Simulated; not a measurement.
# N2Ag2Sr, PBE: a self-consistent calculation at fixed positions

Program: an electronic-structure code (development build), plane waves with its own PAW datasets. The cell is disordered. It was generated, and needn't be a real material.

## Input

Lengths are in Å, energies in eV and positions fractional. Keys for the starting density, mixing and convergence are left out.

```yaml
crystal:
  lattice:
    - [4.057147, 0.342056, -0.729321]
    - [-0.920621, 4.962062, 0.710693]
    - [0.800214, 1.866767, 4.416585]
  atoms:
    - { symbol: "N", position: [0.985912, 0.251251, 0.720798] }
    - { symbol: "N", position: [0.166541, 0.137526, 0.092671] }
    - { symbol: Ag, position: [0.042236, 0.646486, 0.216894] }
    - { symbol: Ag, position: [0.438519, 0.222876, 0.450096] }
    - { symbol: Sr, position: [0.601698, 0.607063, 0.752096] }
kpoints:
  mp_grid: { grid: [5, 4, 4], shift: [0.0, 0.5, 0.5] }
magnetization:
  spin_polarized: false
scf:
  occupations: { method: gaussian, width: 0.0492 }
  lower_state_search: "off"
hamiltonian:
  pseudopotentials: { kind: paw }
  xc: pbe
basis:
  ecutwfc: 420
```

## Result

- Free energy: -19488.5296 eV per cell, -3897.7059 eV per atom (its zero depends on the PAW datasets)
- Energy extrapolated to zero smearing: -19488.5281 eV per cell
- Valence electrons: 58
- k-points at the start of the run: 40
- Spin: not polarised

Electrons near each atom are the smooth valence density's integral over a sphere (radii in Å: N 1.02, Ag 1.40, Sr 1.40). The spheres may overlap, only waves up to 11 Å⁻¹ are summed, and the values aren't ionic charges.

| Atom | Electrons |
|---|---|
| N 1 | 4.50 |
| N 2 | 4.48 |
| Ag 3 | 18.10 |
| Ag 4 | 18.12 |
| Sr 5 | 8.13 |

Long-wave Fourier components of the smooth valence density, as its integral over the cell times exp(-iG·r), in electrons:

| h k l | d, Å | Re | Im |
|---|---|---|---|
| 0 1 0 | 4.442 | -9.29 | -6.34 |
| 0 0 1 | 4.266 | -8.58 | -11.5 |
| 0 1 1 | 4.260 | 3.42 | 16.8 |
| 1 0 0 | 4.084 | 1.64 | -8.93 |
| 1 -1 0 | 3.270 | 0.51 | -18.1 |
| 1 0 1 | 3.115 | 4.97 | -8.58 |
| 1 -1 -1 | 3.018 | 13.3 | -2.46 |
| 1 1 1 | 2.882 | 24.3 | -1.03 |
| 1 0 -1 | 2.809 | 22.4 | 10.5 |
| 1 1 0 | 2.798 | -10.5 | 11.2 |
| 0 1 -1 | 2.531 | -6.14 | 8.82 |
| 0 2 1 | 2.527 | -0.11 | 3.39 |
| 0 1 2 | 2.429 | 17.2 | -14.5 |
| 1 -1 1 | 2.311 | -13.4 | 15.8 |

This state isn't known to be the ground state.
